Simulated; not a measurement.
# S8Yb4Cd2, PBE: a self-consistent calculation at fixed positions

Program: an electronic-structure code (development build), plane waves with its own PAW datasets. The cell is strained, with displaced atoms. It was generated, and needn't be a real material.

## Input

Lengths are in Å, energies in eV and positions fractional. Keys for the starting density, mixing and convergence are left out.

```yaml
crystal:
  lattice:
    - [-0.011218, 5.448172, 5.501785]
    - [5.465816, -0.003329, 5.493896]
    - [5.557602, 5.532069, -0.095115]
  atoms:
    - { symbol: S, position: [0.357457, 0.399874, 0.385503] }
    - { symbol: S, position: [0.394699, 0.879836, 0.862581] }
    - { symbol: S, position: [0.405141, 0.356792, 0.889522] }
    - { symbol: S, position: [0.860886, 0.345128, 0.918703] }
    - { symbol: S, position: [0.822365, 0.397935, 0.395605] }
    - { symbol: S, position: [0.886659, 0.846416, 0.890135] }
    - { symbol: S, position: [0.364762, 0.860666, 0.392938] }
    - { symbol: S, position: [0.913967, 0.846977, 0.397526] }
    - { symbol: Yb, position: [0.62677, 0.604969, 0.642348] }
    - { symbol: Yb, position: [0.126599, 0.62415, 0.629632] }
    - { symbol: Yb, position: [0.592636, 0.626688, 0.131204] }
    - { symbol: Yb, position: [0.649976, 0.127504, 0.593709] }
    - { symbol: Cd, position: [0.007288, 0.006932, 0.980559] }
    - { symbol: Cd, position: [0.222742, 0.237859, 0.331618] }
kpoints:
  mp_grid: { grid: [3, 3, 3], shift: [0.5, 0.5, 0.5] }
magnetization:
  spin_polarized: false
scf:
  occupations: { method: fermi_dirac }
  lower_state_search: "off"
hamiltonian:
  pseudopotentials: { kind: paw }
  xc: pbe
basis:
  ecutwfc: 420
```

## Result

- Free energy: -78922.4351 eV per cell, -5637.3168 eV per atom (its zero depends on the PAW datasets)
- Energy extrapolated to zero smearing: -78922.0569 eV per cell
- Valence electrons: 184
- k-points at the start of the run: 14
- Spin: not polarised

Electrons near each atom are the smooth valence density's integral over a sphere (radii in Å: S 1.32, Yb 1.40, Cd 1.40). The spheres may overlap, only waves up to 11 Å⁻¹ are summed, and the values aren't ionic charges.

| Atom | Electrons |
|---|---|
| S 1 | 5.57 |
| S 2 | 5.42 |
| S 3 | 5.23 |
| S 4 | 5.51 |
| S 5 | 5.50 |
| S 6 | 5.37 |
| S 7 | 5.41 |
| S 8 | 5.41 |
| Yb 9 | 22.05 |
| Yb 10 | 22.12 |
| Yb 11 | 22.06 |
| Yb 12 | 22.04 |
| Cd 13 | 19.04 |
| Cd 14 | 18.84 |

Long-wave Fourier components of the smooth valence density, as its integral over the cell times exp(-iG·r), in electrons:

| h k l | d, Å | Re | Im |
|---|---|---|---|
| 0 0 1 | 6.476 | -22.8 | 15.4 |
| 1 0 0 | 6.346 | -10.6 | 11.4 |
| 0 1 0 | 6.334 | -14.5 | 11.1 |
| 1 1 1 | 6.330 | -6.79 | -15.5 |
| 1 1 0 | 5.544 | 13.2 | -5.24 |
| 0 1 1 | 5.516 | 0.21 | 8.01 |
| 1 0 1 | 5.491 | -4.01 | 7.45 |
| 1 0 -1 | 3.947 | 26.7 | 0.35 |
| 0 1 -1 | 3.932 | 28.7 | 10.2 |
| 1 1 2 | 3.920 | 26.3 | -4.04 |
| 1 2 1 | 3.875 | 30.7 | -5.53 |
| 2 1 1 | 3.871 | 29.0 | 0.62 |
| 1 -1 0 | 3.864 | 29.9 | 2.20 |
| 1 1 -1 | 3.375 | 42.9 | -40.4 |

This state isn't known to be the ground state.
